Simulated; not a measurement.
# NaCd4As3, r2SCAN: a self-consistent calculation at fixed positions

Program: an electronic-structure code (development build), plane waves with its own PAW datasets. The cell is strained, with displaced atoms. It was generated, and needn't be a real material.

## Input

Lengths are in Å, energies in eV and positions fractional. Keys for the starting density, mixing and convergence are left out.

```yaml
crystal:
  lattice:
    - [2.071064, 3.613587, -0.171592]
    - [-2.354906, 3.777464, -0.039298]
    - [-0.23881, -2.770552, 11.097489]
  atoms:
    - { symbol: Na, position: [0.575906, 0.475558, 0.487626] }
    - { symbol: Cd, position: [0.175341, 0.045195, 0.322629] }
    - { symbol: Cd, position: [0.882259, 0.894272, 0.712862] }
    - { symbol: Cd, position: [0.404905, 0.262158, 0.926392] }
    - { symbol: Cd, position: [0.691867, 0.760342, 0.115539] }
    - { symbol: As, position: [0.252948, 0.218375, 0.661794] }
    - { symbol: As, position: [0.82656, 0.803515, 0.34554] }
    - { symbol: As, position: [0.048144, 0.947669, 0.011144] }
kpoints:
  mp_grid: { grid: [5, 5, 2], shift: [0.0, 0.5, 0.0] }
magnetization:
  spin_polarized: false
scf:
  occupations: { method: fermi_dirac }
  lower_state_search: "off"
hamiltonian:
  pseudopotentials: { kind: paw }
  xc: r2scan
basis:
  ecutwfc: 500
```

## Result

- Free energy: -49155.0118 eV per cell, -6144.3765 eV per atom (its zero depends on the PAW datasets)
- Energy extrapolated to zero smearing: -49155.0052 eV per cell
- Valence electrons: 134
- k-points at the start of the run: 26
- Spin: not polarised

Electrons near each atom are the smooth valence density's integral over a sphere (radii in Å: Na 1.40, Cd 1.40, As 1.40). The spheres may overlap, only waves up to 11 Å⁻¹ are summed, and the values aren't ionic charges.

| Atom | Electrons |
|---|---|
| Na 1 | 8.32 |
| Cd 2 | 19.05 |
| Cd 3 | 18.90 |
| Cd 4 | 18.79 |
| Cd 5 | 18.92 |
| As 6 | 14.28 |
| As 7 | 14.55 |
| As 8 | 14.37 |

Long-wave Fourier components of the smooth valence density, as its integral over the cell times exp(-iG·r), in electrons:

| h k l | d, Å | Re | Im |
|---|---|---|---|
| 0 0 1 | 10.998 | 8.66 | -4.01 |
| 0 0 2 | 5.499 | -3.52 | 2.38 |
| 0 1 0 | 3.904 | 37.1 | 7.50 |
| 0 1 -1 | 3.793 | -17.7 | 6.20 |
| 1 1 -1 | 3.684 | 23.8 | 8.67 |
| 0 0 3 | 3.666 | 45.3 | -11.7 |
| 1 0 -1 | 3.637 | -15.6 | 2.20 |
| 1 0 0 | 3.605 | 9.62 | 0.94 |
| 0 1 1 | 3.575 | 27.2 | -1.90 |
| 1 1 0 | 3.550 | -17.2 | 12.8 |
| 1 1 -2 | 3.440 | 20.7 | -12.1 |
| 0 1 -2 | 3.335 | -32.3 | -11.8 |
| 1 0 -2 | 3.318 | -33.3 | -1.23 |
| 1 0 1 | 3.248 | 2.62 | -1.86 |

This state isn't known to be the ground state.
